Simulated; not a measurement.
# W2Sr4O12Co2, PBE +U: a self-consistent calculation at fixed positions

Program: an electronic-structure code (development build), plane waves with its own PAW datasets. The cell matches entry 1541622 of the Crystallography Open Database, at 0.963 times its volume per atom.

## Input

Lengths are in Å, energies in eV and positions fractional. Keys for the starting density, mixing and convergence are left out.

```yaml
crystal:
  lattice:
    - [0.0, 7.806064, 7.806064]
    - [3.903032, 0.0, 3.903032]
    - [3.903032, 3.903032, 0.0]
  atoms:
    - { symbol: W, position: [0.0, 0.0, 0.0], spin: 1.0 }
    - { symbol: W, position: [0.5, 0.0, 0.0], spin: -1.0 }
    - { symbol: Sr, position: [0.125, 0.25, 0.25] }
    - { symbol: Sr, position: [0.625, 0.25, 0.25] }
    - { symbol: Sr, position: [0.375, 0.75, 0.75] }
    - { symbol: Sr, position: [0.875, 0.75, 0.75] }
    - { symbol: O, position: [0.375, 0.25, 0.25] }
    - { symbol: O, position: [0.875, 0.25, 0.25] }
    - { symbol: O, position: [0.125, 0.75, 0.25] }
    - { symbol: O, position: [0.625, 0.75, 0.25] }
    - { symbol: O, position: [0.125, 0.75, 0.75] }
    - { symbol: O, position: [0.625, 0.75, 0.75] }
    - { symbol: O, position: [0.375, 0.25, 0.75] }
    - { symbol: O, position: [0.875, 0.25, 0.75] }
    - { symbol: O, position: [0.125, 0.25, 0.75] }
    - { symbol: O, position: [0.625, 0.25, 0.75] }
    - { symbol: O, position: [0.375, 0.75, 0.25] }
    - { symbol: O, position: [0.875, 0.75, 0.25] }
    - { symbol: Co, position: [0.25, 0.5, 0.5], spin: 3.0 }
    - { symbol: Co, position: [0.75, 0.5, 0.5], spin: -3.0 }
kpoints:
  mp_grid: { grid: [2, 4, 4], shift: [0.5, 0.0, 0.0] }
magnetization:
  spin_polarized: true
scf:
  occupations: { method: gaussian, width: 0.1225 }
hamiltonian:
  pseudopotentials: { kind: paw }
  xc: pbe
  hubbard:
    projectors: all-electron-ortho-atomic
    sites:
      - { species: Co, l: d, u: 2.5, j: 0.49 }
      - { species: W, l: d, u: 3.75, j: 0.48 }
basis:
  ecutwfc: 420
```

## Result

- Free energy: -52014.6489 eV per cell, -2600.7324 eV per atom (its zero depends on the PAW datasets)
- Energy extrapolated to zero smearing: -52014.6489 eV per cell
- Valence electrons: 174
- k-points at the start of the run: 16 (the crystal's symmetry wasn't imposed)
- Spin: collinear
- Total spin moment of the cell: about 0.0 μB

Electrons near each atom are the smooth valence density's integral over a sphere (radii in Å: W 1.40, Sr 1.40, O 0.95, Co 1.39). The spheres may overlap, only waves up to 11 Å⁻¹ are summed, and the values aren't ionic charges. The spin moments are the program's own, from other spheres that don't overlap.

| Atom | Electrons | Spin moment, μB |
|---|---|---|
| W 1 | 13.30 | 0.00 |
| W 2 | 13.30 | 0.00 |
| Sr 3 | 8.06 | 0.00 |
| Sr 4 | 8.06 | 0.00 |
| Sr 5 | 8.06 | 0.00 |
| Sr 6 | 8.06 | 0.00 |
| O 7 | 5.77 | 0.04 |
| O 8 | 5.77 | -0.04 |
| O 9 | 5.77 | 0.04 |
| O 10 | 5.77 | -0.04 |
| O 11 | 5.77 | 0.04 |
| O 12 | 5.77 | -0.04 |
| O 13 | 5.77 | 0.04 |
| O 14 | 5.77 | -0.04 |
| O 15 | 5.77 | 0.04 |
| O 16 | 5.77 | -0.04 |
| O 17 | 5.77 | 0.04 |
| O 18 | 5.77 | -0.04 |
| Co 19 | 17.42 | 2.46 |
| Co 20 | 17.42 | -2.46 |

Long-wave Fourier components of the smooth valence density, as its integral over the cell times exp(-iG·r), in electrons:

| h k l | d, Å | Re | Im |
|---|---|---|---|
| 2 1 1 | 4.507 | -9.11 | 0.00 |
| 0 0 1 | 4.507 | -9.13 | 0.00 |
| 0 1 0 | 4.507 | -9.13 | 0.00 |
| 2 0 0 | 4.507 | -9.11 | 0.00 |
| 0 1 1 | 3.903 | 42.2 | 0.00 |
| 2 0 1 | 3.903 | 42.2 | 0.00 |
| 2 1 0 | 3.903 | 42.2 | 0.00 |
| 1 -1 0 | 3.582 | 0.00 | 0.04 |
| 1 0 -1 | 3.582 | 0.00 | -0.04 |
| 2 1 2 | 2.760 | 36.3 | 0.00 |
| 2 -1 0 | 2.760 | 36.3 | 0.00 |
| 0 1 -1 | 2.760 | 36.4 | 0.00 |
| 2 0 -1 | 2.760 | 36.3 | 0.00 |
| 2 2 1 | 2.760 | 36.3 | 0.00 |

This state isn't known to be the ground state.
